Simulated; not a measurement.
# Au4Sn4Na4B, LDA: a self-consistent calculation at fixed positions

Program: an electronic-structure code (development build), plane waves with its own PAW datasets. The cell is a crystal's, with a point defect. It was generated, and needn't be a real material.

## Input

Lengths are in Å, energies in eV and positions fractional. Keys for the starting density, mixing and convergence are left out.

```yaml
crystal:
  lattice:
    - [7.51627, -0.003203, 0.019937]
    - [-0.003465, 8.166113, -0.022092]
    - [0.012081, -0.012374, 4.594408]
  atoms:
    - { symbol: Au, position: [0.208007, 0.375891, 0.264169] }
    - { symbol: Au, position: [0.79628, 0.62881, 0.751248] }
    - { symbol: Au, position: [0.711521, 0.132597, 0.249989] }
    - { symbol: Au, position: [0.28687, 0.868939, 0.762291] }
    - { symbol: Sn, position: [0.343066, 0.067879, 0.255921] }
    - { symbol: Sn, position: [0.653137, 0.938421, 0.753055] }
    - { symbol: Sn, position: [0.84821, 0.444466, 0.257683] }
    - { symbol: Sn, position: [0.149353, 0.561072, 0.763759] }
    - { symbol: Na, position: [0.477367, 0.679568, 0.248416] }
    - { symbol: Na, position: [0.514406, 0.339957, 0.726461] }
    - { symbol: Na, position: [0.983423, 0.832626, 0.241477] }
    - { symbol: Na, position: [0.006326, 0.152351, 0.757525] }
    - { symbol: B, position: [0.089868, 0.097512, 0.263491] }
kpoints:
  mp_grid: { grid: [3, 3, 4], shift: [0.5, 0.5, 0.5] }
magnetization:
  spin_polarized: false
scf:
  occupations: { method: fermi_dirac }
  lower_state_search: "off"
hamiltonian:
  pseudopotentials: { kind: paw }
  xc: lda
basis:
  ecutwfc: 420
```

## Result

- Free energy: -80994.2429 eV per cell, -6230.3264 eV per atom (its zero depends on the PAW datasets)
- Energy extrapolated to zero smearing: -80994.1748 eV per cell
- Valence electrons: 171
- k-points at the start of the run: 18
- Spin: not polarised

Electrons near each atom are the smooth valence density's integral over a sphere (radii in Å: Au 1.40, Sn 1.40, Na 1.40, B 1.15). The spheres may overlap, only waves up to 11 Å⁻¹ are summed, and the values aren't ionic charges.

| Atom | Electrons |
|---|---|
| Au 1 | 17.95 |
| Au 2 | 17.92 |
| Au 3 | 17.87 |
| Au 4 | 17.88 |
| Sn 5 | 12.62 |
| Sn 6 | 12.27 |
| Sn 7 | 12.30 |
| Sn 8 | 12.31 |
| Na 9 | 8.28 |
| Na 10 | 8.27 |
| Na 11 | 8.41 |
| Na 12 | 8.44 |
| B 13 | 2.74 |

Long-wave Fourier components of the smooth valence density, as its integral over the cell times exp(-iG·r), in electrons:

| h k l | d, Å | Re | Im |
|---|---|---|---|
| 0 1 0 | 8.166 | 1.93 | -0.41 |
| 1 0 0 | 7.516 | 4.32 | -1.54 |
| 1 -1 0 | 5.532 | -18.3 | -0.39 |
| 1 1 0 | 5.528 | -18.1 | -0.93 |
| 0 0 1 | 4.594 | -0.31 | -2.28 |
| 0 2 0 | 4.083 | 12.5 | -2.55 |
| 0 1 -1 | 4.013 | 34.5 | 4.81 |
| 0 1 1 | 3.995 | -30.6 | 2.50 |
| 1 0 1 | 3.929 | -0.30 | -1.45 |
| 1 0 -1 | 3.911 | 3.05 | 0.75 |
| 2 0 0 | 3.758 | -32.3 | 0.08 |
| 1 -2 0 | 3.589 | -24.0 | 2.87 |
| 1 2 0 | 3.587 | 30.8 | -3.91 |
| 1 -1 1 | 3.548 | 7.41 | -0.56 |

This state isn't known to be the ground state.
